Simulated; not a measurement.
# CsIO3Pb3Ho, PBE: a self-consistent calculation at fixed positions

Program: an electronic-structure code (development build), plane waves with its own PAW datasets. The cell is a stack of two films. It was generated, and needn't be a real material.

## Input

Lengths are in Å, energies in eV and positions fractional. Keys for the starting density, mixing and convergence are left out.

```yaml
crystal:
  lattice:
    - [4.808791, -0.000761, 0.000226]
    - [0.000263, -4.808396, -6.1e-05]
    - [0.000473, 0.000128, 10.074606]
  atoms:
    - { symbol: Cs, position: [0.570894, 0.300662, 0.327533] }
    - { symbol: I, position: [0.040508, 0.763367, 0.076406] }
    - { symbol: O, position: [0.679134, 0.713636, 0.092463] }
    - { symbol: O, position: [0.103723, 0.761857, 0.34951] }
    - { symbol: O, position: [0.07285, 0.347046, 0.086085] }
    - { symbol: Pb, position: [0.065797, 0.98699, 0.864361] }
    - { symbol: Pb, position: [0.061243, 0.527355, 0.616805] }
    - { symbol: Pb, position: [0.544108, 0.982901, 0.635598] }
    - { symbol: Ho, position: [0.540161, 0.470655, 0.871] }
kpoints:
  mp_grid: { grid: [4, 4, 2], shift: [0.5, 0.5, 0.5] }
magnetization:
  spin_polarized: false
scf:
  occupations: { method: fermi_dirac }
  lower_state_search: "off"
hamiltonian:
  pseudopotentials: { kind: paw }
  xc: pbe
basis:
  ecutwfc: 420
```

## Result

- Free energy: -61915.3753 eV per cell, -6879.4861 eV per atom (its zero depends on the PAW datasets)
- Energy extrapolated to zero smearing: -61914.9828 eV per cell
- Valence electrons: 107
- k-points at the start of the run: 16
- Spin: not polarised

Electrons near each atom are the smooth valence density's integral over a sphere (radii in Å: Cs 1.40, I 1.40, O 0.95, Pb 1.40, Ho 1.40). The spheres may overlap, only waves up to 11 Å⁻¹ are summed, and the values aren't ionic charges.

| Atom | Electrons |
|---|---|
| Cs 1 | 6.69 |
| I 2 | 15.76 |
| O 3 | 5.77 |
| O 4 | 5.33 |
| O 5 | 5.54 |
| Pb 6 | 12.37 |
| Pb 7 | 11.95 |
| Pb 8 | 12.01 |
| Ho 9 | 18.89 |

Long-wave Fourier components of the smooth valence density, as its integral over the cell times exp(-iG·r), in electrons:

| h k l | d, Å | Re | Im |
|---|---|---|---|
| 0 0 1 | 10.075 | 20.9 | 17.3 |
| 0 0 2 | 5.037 | 4.58 | -4.09 |
| 1 0 0 | 4.809 | 7.49 | -2.93 |
| 0 1 0 | 4.808 | -10.7 | 14.9 |
| 1 0 1 | 4.340 | 6.99 | -10.8 |
| 1 0 -1 | 4.340 | 7.52 | 13.0 |
| 0 1 -1 | 4.340 | -11.9 | 7.88 |
| 0 1 1 | 4.339 | 0.18 | 6.89 |
| 1 0 2 | 3.478 | 9.94 | -17.3 |
| 0 1 -2 | 3.478 | -15.6 | 11.0 |
| 1 0 -2 | 3.478 | 9.62 | 14.8 |
| 0 1 2 | 3.478 | 9.57 | 3.03 |
| 1 1 0 | 3.401 | 8.73 | 13.3 |
| 1 -1 0 | 3.400 | 3.78 | -18.0 |

This state isn't known to be the ground state.
